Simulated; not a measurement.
# Os2O4, r2SCAN: a self-consistent calculation at fixed positions

Program: an electronic-structure code (development build), plane waves with its own PAW datasets. The cell is a known structure type with other elements put in, at an estimated volume. It was generated, and needn't be a real material.

## Input

Lengths are in Å, energies in eV and positions fractional. Keys for the starting density, mixing and convergence are left out.

```yaml
crystal:
  lattice:
    - [4.70324678, 0.0, 0.0]
    - [0.0, 4.70324678, 0.0]
    - [0.0, 0.0, 3.09168716]
  symmetry: { detect: false, time_reversal: true }
  atoms:
    - { symbol: Os, position: [0.0, 0.0, 0.0], spin: 4.0 }
    - { symbol: Os, position: [0.5, 0.5, 0.5], spin: 4.0 }
    - { symbol: O, position: [0.304, 0.304, 0.0] }
    - { symbol: O, position: [0.696, 0.696, 0.0] }
    - { symbol: O, position: [0.804, 0.196, 0.5] }
    - { symbol: O, position: [0.196, 0.804, 0.5] }
kpoints:
  mp_grid: { grid: [4, 4, 6], shift: [0.0, 0.0, 0.5] }
magnetization:
  spin_polarized: true
scf:
  occupations: { method: fermi_dirac, width: 0.0384 }
hamiltonian:
  pseudopotentials: { kind: paw }
  xc: r2scan
basis:
  ecutwfc: 500
```

## Result

- Free energy: -25065.1042 eV per cell, -4177.5174 eV per atom (its zero depends on the PAW datasets)
- Energy extrapolated to zero smearing: -25065.0924 eV per cell
- Valence electrons: 56
- k-points at the start of the run: 48
- Spin: collinear
- Total spin moment of the cell: about 0.0 μB

Electrons near each atom are the smooth valence density's integral over a sphere (radii in Å: Os 1.40, O 0.95). The spheres may overlap, only waves up to 11 Å⁻¹ are summed, and the values aren't ionic charges. The spin moments are the program's own, from other spheres that don't overlap.

| Atom | Electrons | Spin moment, μB |
|---|---|---|
| Os 1 | 15.14 | -0.72 |
| Os 2 | 15.14 | 0.72 |
| O 3 | 5.77 | 0.05 |
| O 4 | 5.77 | 0.05 |
| O 5 | 5.77 | -0.05 |
| O 6 | 5.77 | -0.05 |

Long-wave Fourier components of the smooth valence density, as its integral over the cell times exp(-iG·r), in electrons:

| h k l | d, Å | Re | Im |
|---|---|---|---|
| 1 1 0 | 3.326 | 21.6 | 0.00 |
| 1 -1 0 | 3.326 | 21.6 | 0.00 |
| 0 1 1 | 2.583 | 9.90 | 0.00 |
| 0 1 -1 | 2.583 | 9.90 | 0.00 |
| 1 0 1 | 2.583 | 9.90 | 0.00 |
| 1 0 -1 | 2.583 | 9.90 | 0.00 |
| 0 2 0 | 2.352 | 2.18 | 0.00 |
| 2 0 0 | 2.352 | 2.18 | 0.00 |
| 1 1 1 | 2.264 | -12.4 | 0.00 |
| 1 1 -1 | 2.264 | -12.4 | 0.00 |
| 1 -1 1 | 2.264 | 12.4 | 0.00 |
| 1 -1 -1 | 2.264 | 12.4 | 0.00 |
| 1 2 0 | 2.103 | 7.70 | 0.00 |
| 1 -2 0 | 2.103 | -7.70 | 0.00 |

This state isn't known to be the ground state.
